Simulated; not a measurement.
# IPbO4Bi2, Hartree-Fock: a self-consistent calculation at fixed positions

Program: an electronic-structure code (development build), plane waves with its own PAW datasets. The cell is a known structure type with other elements put in, at an estimated volume. It was generated, and needn't be a real material.

## Input

Lengths are in Å, energies in eV and positions fractional. Keys for the starting density, mixing and convergence are left out.

```yaml
crystal:
  lattice:
    - [3.93815, 0.0, 0.0]
    - [0.0, 3.93815, 0.0]
    - [0.0, 0.0, 9.689197]
  atoms:
    - { symbol: I, position: [0.0, 0.0, 0.5] }
    - { symbol: Pb, position: [0.0, 0.0, 0.0] }
    - { symbol: O, position: [0.5, 0.0, 0.862] }
    - { symbol: O, position: [0.0, 0.5, 0.862] }
    - { symbol: O, position: [0.5, 0.0, 0.138] }
    - { symbol: O, position: [0.0, 0.5, 0.138] }
    - { symbol: Bi, position: [0.5, 0.5, 0.7423] }
    - { symbol: Bi, position: [0.5, 0.5, 0.2577] }
kpoints:
  mp_grid: { grid: [3, 3, 1], shift: [0, 0, 0] }
magnetization:
  spin_polarized: false
scf:
  occupations: { method: cold, width: 0.0409 }
hamiltonian:
  pseudopotentials: { kind: paw }
  xc: hf
basis:
  ecutwfc: 420
```

## Result

The hybrid ran on the mesh above. Its free energy and density were then corrected to a 5×5×2 mesh, by adding the change that a PBE run showed between the two meshes.

- Free energy: -45974.1435 eV per cell, -5746.7679 eV per atom (its zero depends on the PAW datasets)
- Valence electrons: 85
- k-points at the start of the run: 3
- Spin: not polarised

Electrons near each atom are the smooth valence density's integral over a sphere (radii in Å: I 1.40, Pb 1.40, O 0.95, Bi 1.40). The spheres may overlap, only waves up to 11 Å⁻¹ are summed, and the values aren't ionic charges.

| Atom | Electrons |
|---|---|
| I 1 | 15.19 |
| Pb 2 | 11.75 |
| O 3 | 5.78 |
| O 4 | 5.78 |
| O 5 | 5.78 |
| O 6 | 5.78 |
| Bi 7 | 12.46 |
| Bi 8 | 12.46 |

Long-wave Fourier components of the smooth valence density, as its integral over the cell times exp(-iG·r), in electrons:

| h k l | d, Å | Re | Im |
|---|---|---|---|
| 0 0 1 | 9.689 | 10.8 | 0.00 |
| 0 0 2 | 4.845 | -1.43 | 0.00 |
| 0 1 0 | 3.938 | 2.19 | 0.00 |
| 1 0 0 | 3.938 | 2.19 | 0.00 |
| 0 1 1 | 3.648 | -1.89 | 0.00 |
| 0 1 -1 | 3.648 | -1.89 | 0.00 |
| 1 0 1 | 3.648 | -1.89 | 0.00 |
| 1 0 -1 | 3.648 | -1.89 | 0.00 |
| 0 0 3 | 3.230 | -16.8 | 0.00 |
| 0 1 2 | 3.056 | 33.7 | 0.00 |
| 0 1 -2 | 3.056 | 33.7 | 0.00 |
| 1 0 2 | 3.056 | 33.7 | 0.00 |
| 1 0 -2 | 3.056 | 33.7 | 0.00 |
| 1 1 0 | 2.785 | 13.2 | 0.00 |

This state isn't known to be the ground state.
